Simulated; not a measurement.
# Pt2Sm2, r2SCAN: a self-consistent calculation at fixed positions

Program: an electronic-structure code (development build), plane waves with its own PAW datasets. The system is an isolated atom, molecule or cluster in a periodic box.

## Input

Lengths are in Å, energies in eV and positions fractional. Keys for the starting density, mixing and convergence are left out.

```yaml
crystal:
  lattice:
    - [10.149452, 0.0, 0.0]
    - [0.0, 10.624749, 0.0]
    - [0.0, 0.0, 14.205803]
  atoms:
    - { symbol: Pt, position: [0.397907615, 0.550069768, 0.553329221] }
    - { symbol: Sm, position: [0.604162586, 0.621870329, 0.417878171], spin: 5 }
    - { symbol: Sm, position: [0.395837414, 0.378129671, 0.717190732], spin: 5 }
    - { symbol: Pt, position: [0.450099644, 0.477512756, 0.282809268] }
kpoints:
  mp_grid: { grid: [1, 1, 1], shift: [0.0, 0.0, 0.0] }
magnetization:
  spin_polarized: true
scf:
  occupations: { method: fermi_dirac }
hamiltonian:
  pseudopotentials: { kind: paw }
  xc: r2scan
basis:
  ecutwfc: 500
```

## Result

- Free energy: -41583.2028 eV per cell, -10395.8007 eV per atom (its zero depends on the PAW datasets)
- Energy extrapolated to zero smearing: -41583.1155 eV per cell
- Valence electrons: 68
- k-points at the start of the run: 1
- Spin: collinear
- Total spin moment of the cell: about 12.0 μB

Electrons near each atom are the smooth valence density's integral over a sphere (radii in Å: Pt 1.40, Sm 1.40). The spheres may overlap, only waves up to 11 Å⁻¹ are summed, and the values aren't ionic charges. The spin moments are the program's own, from other spheres that don't overlap.

| Atom | Electrons | Spin moment, μB |
|---|---|---|
| Pt 1 | 16.84 | -0.21 |
| Sm 2 | 13.75 | 5.83 |
| Sm 3 | 13.71 | 5.96 |
| Pt 4 | 16.69 | -0.66 |

Long-wave Fourier components of the smooth valence density, as its integral over the cell times exp(-iG·r), in electrons:

| h k l | d, Å | Re | Im |
|---|---|---|---|
| 0 0 1 | 14.206 | -36.7 | -4.23 |
| 0 1 0 | 10.625 | -55.4 | 2.88 |
| 1 0 0 | 10.149 | -54.0 | -16.0 |
| 0 1 1 | 8.508 | 40.3 | -4.68 |
| 0 1 -1 | 8.508 | 19.7 | -17.2 |
| 1 0 1 | 8.258 | 39.3 | 11.1 |
| 1 0 -1 | 8.258 | 17.6 | -0.73 |
| 1 1 0 | 7.339 | 35.5 | 12.7 |
| 1 -1 0 | 7.339 | 53.6 | 16.6 |
| 0 0 2 | 7.103 | -7.81 | 2.34 |
| 1 1 1 | 6.520 | -34.3 | -6.09 |
| 1 1 -1 | 6.520 | -5.89 | 10.7 |
| 1 -1 1 | 6.520 | -26.2 | -20.3 |
| 1 -1 -1 | 6.520 | -27.1 | -8.11 |

This state isn't known to be the ground state.
